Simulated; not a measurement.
# Fe2O2Cl2, PBE with spin-orbit coupling: a self-consistent calculation at fixed positions

Program: an electronic-structure code (development build), plane waves with its own PAW datasets. The cell is a known structure type with other elements put in, at an estimated volume. It was generated, and needn't be a real material.

## Input

Lengths are in Å, energies in eV and positions fractional. Keys for the starting density, mixing and convergence are left out.

```yaml
crystal:
  lattice:
    - [3.510771, 0.0, 0.0]
    - [0.0, 3.501072, 0.0]
    - [0.0, 0.0, 7.438566]
  atoms:
    - { symbol: Fe, position: [0.0, 0.5, 0.07], spin: 4, spin_axis: [0.0, 0.0, 1.0] }
    - { symbol: Fe, position: [0.5, 0.0, 0.93], spin: -4, spin_axis: [0.0, 0.0, 1.0] }
    - { symbol: O, position: [0.0, 0.0, 0.94] }
    - { symbol: O, position: [0.5, 0.5, 0.06] }
    - { symbol: Cl, position: [0.0, 0.0, 0.3] }
    - { symbol: Cl, position: [0.5, 0.5, 0.7] }
kpoints:
  mp_grid: { grid: [5, 5, 3], shift: [0.0, 0.5, 0.0] }
magnetization:
  noncollinear: true
  spin_orbit: true
scf:
  occupations: { method: fermi_dirac }
hamiltonian:
  pseudopotentials: { kind: paw_fr }
  xc: pbe
basis:
  ecutwfc: 420
```

## Result

- Free energy: -12254.2054 eV per cell, -2042.3676 eV per atom (its zero depends on the PAW datasets)
- Energy extrapolated to zero smearing: -12254.1055 eV per cell
- Valence electrons: 58
- k-points at the start of the run: 22
- Spin: spinor wavefunctions
- Total spin moment of the cell: about (0.0, 0.0, 0.0) μB

Electrons near each atom are the smooth valence density's integral over a sphere (radii in Å: Fe 1.40, O 0.95, Cl 1.28). The spheres may overlap, only waves up to 11 Å⁻¹ are summed, and the values aren't ionic charges. The spin moments are the program's own, under a smooth weight round each atom that overlaps its neighbours', so an atom can show some of a neighbour's spin and they needn't add up to the total.

| Atom | Electrons | Spin moment (x, y, z), μB |
|---|---|---|
| Fe 1 | 16.90 | 0.00, 0.00, 2.44 |
| Fe 2 | 16.90 | 0.00, 0.00, -2.44 |
| O 3 | 5.86 | 0.00, 0.00, -0.27 |
| O 4 | 5.86 | 0.00, 0.00, 0.27 |
| Cl 5 | 6.19 | 0.00, 0.00, 0.14 |
| Cl 6 | 6.19 | 0.00, 0.00, -0.14 |

Long-wave Fourier components of the smooth valence density, as its integral over the cell times exp(-iG·r), in electrons:

| h k l | d, Å | Re | Im |
|---|---|---|---|
| 0 0 1 | 7.439 | 33.6 | 0.00 |
| 0 0 2 | 3.719 | 15.8 | 0.00 |
| 1 0 1 | 3.175 | 0.00 | -13.7 |
| 1 0 -1 | 3.175 | 0.00 | 13.7 |
| 0 1 1 | 3.168 | 0.00 | 6.05 |
| 0 1 -1 | 3.168 | 0.00 | -6.05 |
| 1 0 2 | 2.553 | 0.00 | -7.45 |
| 1 0 -2 | 2.553 | 0.00 | 7.45 |
| 0 1 2 | 2.549 | 0.00 | 24.2 |
| 0 1 -2 | 2.549 | 0.00 | -24.2 |
| 0 0 3 | 2.479 | 12.2 | 0.00 |
| 1 1 0 | 2.479 | -7.37 | 0.00 |
| 1 -1 0 | 2.479 | -7.37 | 0.00 |
| 1 1 1 | 2.352 | -12.0 | 0.00 |

A later search on this cell and these settings reached a state 2.8 meV per atom lower, so the state above isn't the ground state.
